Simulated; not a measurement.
# Si4S4Hf4, a composed functional: a self-consistent calculation at fixed positions

Program: an electronic-structure code (development build), plane waves with its own PAW datasets. The cell is a known structure type with other elements put in, at an estimated volume, with no exact symmetry. It was generated, and needn't be a real material.

## Input

Lengths are in Å, energies in eV and positions fractional. Keys for the starting density, mixing and convergence are left out.

```yaml
crystal:
  lattice:
    - [6.8795288, -0.04186816, -0.04936915]
    - [-0.02093457, 3.57003394, -0.02343292]
    - [3.38366408, -0.07419005, 7.82292106]
  atoms:
    - { symbol: Si, position: [0.998734, 0.992131, 0.005185] }
    - { symbol: Si, position: [0.500376, 0.006274, 0.999363] }
    - { symbol: Si, position: [0.251528, 0.500472, 0.003163] }
    - { symbol: Si, position: [0.753279, 0.486026, 0.996542] }
    - { symbol: S, position: [0.191467, 0.510493, 0.615679] }
    - { symbol: S, position: [0.697116, 0.495078, 0.616689] }
    - { symbol: S, position: [0.054363, 0.010054, 0.389398] }
    - { symbol: S, position: [0.553265, 0.009804, 0.37628] }
    - { symbol: Hf, position: [0.362328, 0.501536, 0.274135] }
    - { symbol: Hf, position: [0.859092, 0.48881, 0.27132] }
    - { symbol: Hf, position: [0.379221, 0.988512, 0.732004] }
    - { symbol: Hf, position: [0.88275, 0.996804, 0.73666] }
kpoints:
  mp_grid: { grid: [3, 5, 3], shift: [0.0, 0.0, 0.0] }
magnetization:
  spin_polarized: false
scf:
  occupations: { method: fermi_dirac, width: 0.1086 }
  lower_state_search: "off"
hamiltonian:
  pseudopotentials: { kind: paw }
  xc: { exchange: { slater: 0.87, rpw86: 0.13 }, correlation: pbe }
basis:
  ecutwfc: 420
```

## Result

- Free energy: -67646.9979 eV per cell, -5637.2498 eV per atom (its zero depends on the PAW datasets)
- Energy extrapolated to zero smearing: -67646.9465 eV per cell
- Valence electrons: 144
- k-points at the start of the run: 23
- Spin: not polarised

Electrons near each atom are the smooth valence density's integral over a sphere (radii in Å: Si 1.40, S 1.32, Hf 1.40). The spheres may overlap, only waves up to 11 Å⁻¹ are summed, and the values aren't ionic charges.

| Atom | Electrons |
|---|---|
| Si 1 | 3.74 |
| Si 2 | 3.73 |
| Si 3 | 3.72 |
| Si 4 | 3.75 |
| S 5 | 5.48 |
| S 6 | 5.44 |
| S 7 | 5.45 |
| S 8 | 5.49 |
| Hf 9 | 24.19 |
| Hf 10 | 24.16 |
| Hf 11 | 24.13 |
| Hf 12 | 24.20 |

Long-wave Fourier components of the smooth valence density, as the integral over the cell of the density times exp(-iG·r), in electrons:

| h k l | d, Å | Re | Im |
|---|---|---|---|
| 0 0 1 | 7.846 | -14.0 | 0.13 |
| 1 0 0 | 6.334 | 0.18 | -0.01 |
| 1 0 1 | 6.267 | 0.99 | 1.90 |
| 1 0 -1 | 4.193 | -0.10 | -0.11 |
| 1 0 2 | 4.135 | -0.17 | -0.55 |
| 0 0 2 | 3.923 | -69.0 | 3.36 |
| 0 1 0 | 3.570 | 0.00 | 0.17 |
| 0 1 -1 | 3.266 | 4.78 | -64.7 |
| 0 1 1 | 3.233 | -1.46 | 64.4 |
| 2 0 0 | 3.167 | -3.65 | 64.2 |
| 2 0 2 | 3.133 | 0.40 | -63.1 |
| 1 -1 1 | 3.124 | 0.73 | 0.42 |
| 1 -1 0 | 3.117 | -1.61 | 0.89 |
| 1 1 0 | 3.102 | 2.63 | -1.86 |

This state isn't known to be the ground state.
